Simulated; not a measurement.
# Cu2H2, r2SCAN0: a self-consistent calculation at fixed positions

Program: an electronic-structure code (development build), plane waves with its own PAW datasets. The cell is strained, with displaced atoms. It was generated, and needn't be a real material.

## Input

Lengths are in Å, energies in eV and positions fractional. Keys for the starting density, mixing and convergence are left out.

```yaml
crystal:
  lattice:
    - [1.443347, 2.504898, 0.00197]
    - [-1.429753, 2.497049, 0.000975]
    - [0.001588, 0.002712, 4.563549]
  atoms:
    - { symbol: Cu, position: [0.329852, 0.342678, 0.998172], spin: 1.0 }
    - { symbol: Cu, position: [0.667605, 0.672829, 0.50251], spin: 1.0 }
    - { symbol: H, position: [0.333195, 0.337101, 0.377923] }
    - { symbol: H, position: [0.667351, 0.672826, 0.89063] }
kpoints:
  mp_grid: { grid: [4, 4, 2], shift: [0, 0, 0] }
magnetization:
  spin_polarized: true
scf:
  occupations: { method: cold, width: 0.0531 }
hamiltonian:
  pseudopotentials: { kind: paw }
  xc: r2scan0
basis:
  ecutwfc: 500
```

## Result

The hybrid ran on the mesh above. Its free energy and density were then corrected to a 7×7×4 mesh, by adding the change that an r2SCAN run showed between the two meshes.

- Free energy: -13289.7873 eV per cell, -3322.4468 eV per atom (its zero depends on the PAW datasets)
- Valence electrons: 40
- k-points at the start of the run: 20
- Spin: collinear, with every site's spin moment under 0.01 μB

Electrons near each atom are the smooth valence density's integral over a sphere (radii in Å: Cu 1.40, H 0.66). The spheres may overlap, only waves up to 11 Å⁻¹ are summed, and the values aren't ionic charges.

| Atom | Electrons |
|---|---|
| Cu 1 | 18.66 |
| Cu 2 | 18.61 |
| H 3 | 0.73 |
| H 4 | 0.73 |

Long-wave Fourier components of the smooth valence density, as the integral over the cell of the density times exp(-iG·r), in electrons:

| h k l | d, Å | Re | Im |
|---|---|---|---|
| 0 0 1 | 4.564 | 0.04 | 0.41 |
| 1 1 0 | 2.501 | -14.0 | 0.57 |
| 1 0 0 | 2.497 | -13.6 | -0.10 |
| 0 1 0 | 2.486 | -14.1 | 0.68 |
| 0 0 2 | 2.282 | 25.3 | 0.96 |
| 1 1 1 | 2.194 | 1.46 | 20.4 |
| 1 1 -1 | 2.192 | 0.20 | 20.7 |
| 1 0 1 | 2.192 | -0.48 | -20.9 |
| 1 0 -1 | 2.190 | 0.80 | -20.6 |
| 0 1 -1 | 2.183 | -0.37 | -20.2 |
| 0 1 1 | 2.183 | -1.66 | -20.5 |
| 1 1 2 | 1.687 | -10.5 | 0.09 |
| 1 0 2 | 1.685 | -9.21 | -0.31 |
| 1 1 -2 | 1.685 | -9.50 | 0.63 |

This state isn't known to be the ground state.
